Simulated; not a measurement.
# Y3B3Co3, PBE: a self-consistent calculation at fixed positions

Program: an electronic-structure code (development build), plane waves with its own PAW datasets. The cell is a known structure type with other elements put in, then strained and with its atoms displaced. It was generated, and needn't be a real material.

## Input

Lengths are in Å, energies in eV and positions fractional. Keys for the starting density, mixing and convergence are left out.

```yaml
crystal:
  lattice:
    - [3.482824, 6.012748, 0.000607]
    - [-3.358495, 5.940967, 0.088328]
    - [-0.047382, 0.027734, 3.597841]
  atoms:
    - { symbol: "Y", position: [0.652466, 0.403873, 0.532029] }
    - { symbol: "Y", position: [0.394114, 0.988567, 0.515066] }
    - { symbol: "Y", position: [0.022537, 0.56872, 0.512373] }
    - { symbol: B, position: [0.316528, 0.319375, 0.956626] }
    - { symbol: B, position: [0.640134, 0.6798, 0.076642] }
    - { symbol: B, position: [0.992089, 0.996261, 0.4961] }
    - { symbol: Co, position: [0.263541, 0.742357, 0.994494] }
    - { symbol: Co, position: [0.734538, 0.009481, 0.969651] }
    - { symbol: Co, position: [0.004912, 0.260188, 0.000467] }
kpoints:
  mp_grid: { grid: [3, 3, 5], shift: [0.0, 0.5, 0.5] }
magnetization:
  spin_polarized: false
scf:
  occupations: { method: fermi_dirac }
  lower_state_search: "off"
hamiltonian:
  pseudopotentials: { kind: paw }
  xc: pbe
basis:
  ecutwfc: 420
```

## Result

- Free energy: -27390.5293 eV per cell, -3043.3921 eV per atom (its zero depends on the PAW datasets)
- Energy extrapolated to zero smearing: -27390.3899 eV per cell
- Valence electrons: 93
- k-points at the start of the run: 23
- Spin: not polarised

Electrons near each atom are the smooth valence density's integral over a sphere (radii in Å: Y 1.40, B 1.15, Co 1.39). The spheres may overlap, only waves up to 11 Å⁻¹ are summed, and the values aren't ionic charges.

| Atom | Electrons |
|---|---|
| Y 1 | 9.04 |
| Y 2 | 9.00 |
| Y 3 | 8.99 |
| B 4 | 2.46 |
| B 5 | 2.54 |
| B 6 | 2.34 |
| Co 7 | 16.36 |
| Co 8 | 16.31 |
| Co 9 | 16.56 |

Long-wave Fourier components of the smooth valence density, as its integral over the cell times exp(-iG·r), in electrons:

| h k l | d, Å | Re | Im |
|---|---|---|---|
| 1 0 0 | 5.990 | 9.34 | -0.20 |
| 1 1 0 | 5.975 | 7.62 | -4.97 |
| 0 1 0 | 5.882 | 7.72 | -1.54 |
| 0 0 1 | 3.597 | 23.4 | 5.04 |
| 2 1 0 | 3.474 | -17.0 | -11.4 |
| 1 -1 0 | 3.419 | -21.7 | 17.8 |
| 1 2 0 | 3.411 | -15.0 | 18.6 |
| 0 1 1 | 3.111 | 13.6 | 1.22 |
| 1 0 -1 | 3.104 | 11.2 | -0.58 |
| 1 1 1 | 3.103 | 8.88 | 2.31 |
| 1 0 1 | 3.063 | 8.09 | -1.92 |
| 1 1 -1 | 3.061 | 14.6 | 1.00 |
| 0 1 -1 | 3.028 | 11.3 | -2.25 |
| 2 0 0 | 2.995 | -7.56 | -2.59 |

This state isn't known to be the ground state.
